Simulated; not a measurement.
# Be2B2Sr, PBEsol: a self-consistent calculation at fixed positions

Program: an electronic-structure code (development build), plane waves with its own PAW datasets. The cell is a known structure type with other elements put in, at an estimated volume. It was generated, and needn't be a real material.

## Input

Lengths are in Å, energies in eV and positions fractional. Keys for the starting density, mixing and convergence are left out.

```yaml
crystal:
  lattice:
    - [0.0, 3.622744, 0.0]
    - [3.622744, 0.0, 0.0]
    - [1.811372, 1.811372, -5.250907]
  atoms:
    - { symbol: Be, position: [0.75, 0.25, 0.5] }
    - { symbol: Be, position: [0.25, 0.75, 0.5] }
    - { symbol: B, position: [0.375, 0.375, 0.25] }
    - { symbol: B, position: [0.625, 0.625, 0.75] }
    - { symbol: Sr, position: [0.0, 0.0, 0.0] }
kpoints:
  mp_grid: { grid: [5, 5, 4], shift: [0.5, 0.5, 0.0] }
magnetization:
  spin_polarized: false
scf:
  occupations: { method: fermi_dirac, width: 0.0355 }
  lower_state_search: "off"
hamiltonian:
  pseudopotentials: { kind: paw }
  xc: pbesol
basis:
  ecutwfc: 420
```

## Result

- Free energy: -3976.1541 eV per cell, -795.2308 eV per atom (its zero depends on the PAW datasets)
- Energy extrapolated to zero smearing: -3976.1473 eV per cell
- Valence electrons: 20
- k-points at the start of the run: 33
- Spin: not polarised

Electrons near each atom are the smooth valence density's integral over a sphere (radii in Å: Be 1.31, B 1.15, Sr 1.40). The spheres may overlap, only waves up to 11 Å⁻¹ are summed, and the values aren't ionic charges.

| Atom | Electrons |
|---|---|
| Be 1 | 1.83 |
| Be 2 | 1.83 |
| B 3 | 2.43 |
| B 4 | 2.43 |
| Sr 5 | 8.20 |

Long-wave Fourier components of the smooth valence density, as its integral over the cell times exp(-iG·r), in electrons:

| h k l | d, Å | Re | Im |
|---|---|---|---|
| 0 0 1 | 5.251 | 4.77 | 0.00 |
| 0 1 0 | 3.425 | 3.08 | 0.00 |
| 0 1 1 | 3.425 | 3.08 | 0.00 |
| 1 0 0 | 3.425 | 3.08 | 0.00 |
| 1 0 1 | 3.425 | 3.08 | 0.00 |
| 0 0 2 | 2.626 | 2.43 | 0.00 |
| 1 1 1 | 2.562 | 4.99 | 0.00 |
| 1 -1 0 | 2.562 | 4.98 | 0.00 |
| 0 1 2 | 2.517 | 4.97 | 0.00 |
| 0 1 -1 | 2.517 | 4.97 | 0.00 |
| 1 0 2 | 2.517 | 4.97 | 0.00 |
| 1 0 -1 | 2.517 | 4.97 | 0.00 |
| 1 1 0 | 2.302 | 3.49 | 0.00 |
| 1 1 2 | 2.302 | 3.49 | 0.00 |

This state isn't known to be the ground state.
